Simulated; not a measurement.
# YbP2Ni2, PBE +U: a self-consistent calculation at fixed positions

Program: an electronic-structure code (development build), plane waves with its own PAW datasets. The cell matches entry 1538727 of the Crystallography Open Database, at 0.971 times its volume per atom.

## Input

Lengths are in Å, energies in eV and positions fractional. Keys for the starting density, mixing and convergence are left out.

```yaml
crystal:
  lattice:
    - [-1.89763488, 1.89763488, 4.61624325]
    - [1.89763488, -1.89763488, 4.61624325]
    - [1.89763488, 1.89763488, -4.61624325]
  atoms:
    - { symbol: Yb, position: [0.0, 0.0, 0.0] }
    - { symbol: P, position: [0.375, 0.375, 0.0] }
    - { symbol: P, position: [0.625, 0.625, 0.0] }
    - { symbol: Ni, position: [0.75, 0.25, 0.5] }
    - { symbol: Ni, position: [0.25, 0.75, 0.5] }
kpoints:
  mp_grid: { grid: [5, 5, 7], shift: [0.5, 0.5, 0.0] }
magnetization:
  spin_polarized: true
scf:
  occupations: { method: fermi_dirac }
hamiltonian:
  pseudopotentials: { kind: paw }
  xc: pbe
  hubbard:
    projectors: all-electron-ortho-atomic
    sites:
      - { species: Ni, l: d, u_eff: 1.77 }
      - { species: Yb, l: f, u_eff: 4.97 }
basis:
  ecutwfc: 420
```

## Result

- Free energy: -26988.1333 eV per cell, -5397.6267 eV per atom (its zero depends on the PAW datasets)
- Energy extrapolated to zero smearing: -26988.1008 eV per cell
- Valence electrons: 70
- k-points at the start of the run: 54
- Spin: collinear, with every site's spin moment under 0.01 μB

Electrons near each atom are the smooth valence density's integral over a sphere (radii in Å: Yb 1.40, P 1.39, Ni 1.38). The spheres may overlap, only waves up to 11 Å⁻¹ are summed, and the values aren't ionic charges.

| Atom | Electrons |
|---|---|
| Yb 1 | 22.34 |
| P 2 | 5.24 |
| P 3 | 5.24 |
| Ni 4 | 18.41 |
| Ni 5 | 18.41 |

Long-wave Fourier components of the smooth valence density, as its integral over the cell times exp(-iG·r), in electrons:

| h k l | d, Å | Re | Im |
|---|---|---|---|
| 1 1 -1 | 4.616 | -11.7 | 0.00 |
| 0 1 0 | 3.510 | 14.6 | 0.00 |
| 0 1 -1 | 3.510 | 14.6 | 0.00 |
| 1 0 0 | 3.510 | 14.6 | 0.00 |
| 1 0 -1 | 3.510 | 14.6 | 0.00 |
| 0 0 1 | 2.684 | -7.77 | 0.00 |
| 1 -1 0 | 2.684 | -7.77 | 0.00 |
| 1 2 -2 | 2.390 | 15.4 | 0.00 |
| 1 2 -1 | 2.390 | 15.4 | 0.00 |
| 2 1 -2 | 2.390 | 15.4 | 0.00 |
| 2 1 -1 | 2.390 | 15.4 | 0.00 |
| 0 2 -1 | 2.320 | 37.3 | 0.00 |
| 1 1 0 | 2.320 | 37.3 | 0.00 |
| 1 1 -2 | 2.320 | 37.3 | 0.00 |

This state isn't known to be the ground state.
